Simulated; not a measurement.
# Li2GeTeO6, PBE: a self-consistent calculation at fixed positions

Program: an electronic-structure code (development build), plane waves with its own PAW datasets. The cell matches entry 7710433 of the Crystallography Open Database, at 0.981 times its volume per atom.

## Input

Lengths are in Å, energies in eV and positions fractional. Keys for the starting density, mixing and convergence are left out.

```yaml
crystal:
  lattice:
    - [2.481691, 4.298412, 0.0]
    - [-2.481691, 4.298412, 0.0]
    - [0.0, -2.865608, 4.747133]
  atoms:
    - { symbol: Li, position: [0.30167, 0.30167, 0.90501] }
    - { symbol: Li, position: [0.03233, 0.03233, 0.09699] }
    - { symbol: Ge, position: [0.50701, 0.50701, 0.52103] }
    - { symbol: Te, position: [0.82695, 0.82695, 0.48085] }
    - { symbol: O, position: [0.873, 0.617, 0.725] }
    - { symbol: O, position: [0.235, 0.873, 0.725] }
    - { symbol: O, position: [0.617, 0.235, 0.725] }
    - { symbol: O, position: [0.103, 0.455, 0.275] }
    - { symbol: O, position: [0.717, 0.103, 0.275] }
    - { symbol: O, position: [0.455, 0.717, 0.275] }
kpoints:
  mp_grid: { grid: [5, 5, 4], shift: [0.0, 0.0, 0.5] }
magnetization:
  spin_polarized: false
scf:
  occupations: { method: fermi_dirac }
  lower_state_search: "off"
hamiltonian:
  pseudopotentials: { kind: paw }
  xc: pbe
basis:
  ecutwfc: 420
```

## Result

- Free energy: -15089.5199 eV per cell, -1508.9520 eV per atom (its zero depends on the PAW datasets)
- Energy extrapolated to zero smearing: -15089.5199 eV per cell
- Valence electrons: 72
- k-points at the start of the run: 50
- Spin: not polarised

Electrons near each atom are the smooth valence density's integral over a sphere (radii in Å: Li 1.40, Ge 1.40, Te 1.40, O 0.95). The spheres may overlap, only waves up to 11 Å⁻¹ are summed, and the values aren't ionic charges.

| Atom | Electrons |
|---|---|
| Li 1 | 3.13 |
| Li 2 | 3.19 |
| Ge 3 | 14.63 |
| Te 4 | 15.55 |
| O 5 | 5.81 |
| O 6 | 5.81 |
| O 7 | 5.81 |
| O 8 | 5.81 |
| O 9 | 5.81 |
| O 10 | 5.81 |

Long-wave Fourier components of the smooth valence density, as its integral over the cell times exp(-iG·r), in electrons:

| h k l | d, Å | Re | Im |
|---|---|---|---|
| 0 0 1 | 4.747 | -24.8 | 0.05 |
| 0 1 0 | 4.115 | -5.87 | 10.5 |
| 1 0 0 | 4.115 | -5.87 | 10.5 |
| 1 1 -1 | 4.115 | -5.87 | -10.5 |
| 0 1 -1 | 3.680 | 6.34 | -10.6 |
| 1 0 -1 | 3.680 | 6.34 | -10.6 |
| 1 1 0 | 3.680 | 6.34 | 10.6 |
| 0 1 1 | 2.742 | 6.57 | -11.1 |
| 1 0 1 | 2.742 | 6.57 | -11.1 |
| 1 1 -2 | 2.742 | 6.57 | 11.1 |
| 1 2 -1 | 2.482 | 8.43 | 0.08 |
| 1 -1 0 | 2.482 | 8.43 | 0.08 |
| 2 1 -1 | 2.482 | 8.43 | -0.08 |
| 0 1 -2 | 2.374 | -3.22 | 3.83 |

This state isn't known to be the ground state.
